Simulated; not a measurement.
# Au2HfInCl, r2SCAN: a self-consistent calculation at fixed positions

Program: an electronic-structure code (development build), plane waves with its own PAW datasets. The cell is a crystal's, with a point defect. It was generated, and needn't be a real material.

## Input

Lengths are in Å, energies in eV and positions fractional. Keys for the starting density, mixing and convergence are left out.

```yaml
crystal:
  lattice:
    - [0.04432, 3.499891, 3.544759]
    - [3.505902, 0.029733, 3.559346]
    - [3.479288, 3.487865, 0.056347]
  atoms:
    - { symbol: Au, position: [0.234223, 0.263393, 0.237385] }
    - { symbol: Au, position: [0.744525, 0.763905, 0.742313] }
    - { symbol: Hf, position: [0.995554, 0.985085, 0.035951] }
    - { symbol: In, position: [0.508558, 0.486806, 0.518776] }
    - { symbol: Cl, position: [0.444261, 0.876272, 0.551624] }
kpoints:
  mp_grid: { grid: [5, 5, 5], shift: [0.5, 0.5, 0.0] }
magnetization:
  spin_polarized: false
scf:
  occupations: { method: fermi_dirac }
  lower_state_search: "off"
hamiltonian:
  pseudopotentials: { kind: paw }
  xc: r2scan
basis:
  ecutwfc: 500
```

## Result

- Free energy: -48743.8236 eV per cell, -9748.7647 eV per atom (its zero depends on the PAW datasets)
- Energy extrapolated to zero smearing: -48743.7721 eV per cell
- Valence electrons: 84
- k-points at the start of the run: 63
- Spin: not polarised

Electrons near each atom are the smooth valence density's integral over a sphere (radii in Å: Au 1.40, Hf 1.40, In 1.40, Cl 1.28). The spheres may overlap, only waves up to 11 Å⁻¹ are summed, and the values aren't ionic charges.

| Atom | Electrons |
|---|---|
| Au 1 | 18.55 |
| Au 2 | 18.70 |
| Hf 3 | 24.02 |
| In 4 | 12.27 |
| Cl 5 | 8.69 |

Long-wave Fourier components of the smooth valence density, as its integral over the cell times exp(-iG·r), in electrons:

| h k l | d, Å | Re | Im |
|---|---|---|---|
| 1 1 1 | 4.081 | 12.7 | 2.02 |
| 0 1 0 | 4.035 | 14.2 | 4.40 |
| 1 0 0 | 4.013 | 7.64 | -0.52 |
| 0 0 1 | 3.995 | 6.64 | -1.95 |
| 1 1 0 | 3.523 | -0.70 | -0.61 |
| 1 0 1 | 3.479 | 4.89 | -8.53 |
| 0 1 1 | 3.470 | -2.66 | -3.94 |
| 1 2 1 | 2.498 | 40.6 | 1.70 |
| 2 1 1 | 2.490 | 39.4 | -2.29 |
| 1 1 2 | 2.463 | 36.8 | -5.16 |
| 0 1 -1 | 2.461 | 38.0 | 0.75 |
| 1 -1 0 | 2.451 | 37.4 | 2.09 |
| 1 0 -1 | 2.448 | 41.3 | 5.72 |
| 2 2 1 | 2.139 | 9.84 | -1.10 |

This state isn't known to be the ground state.
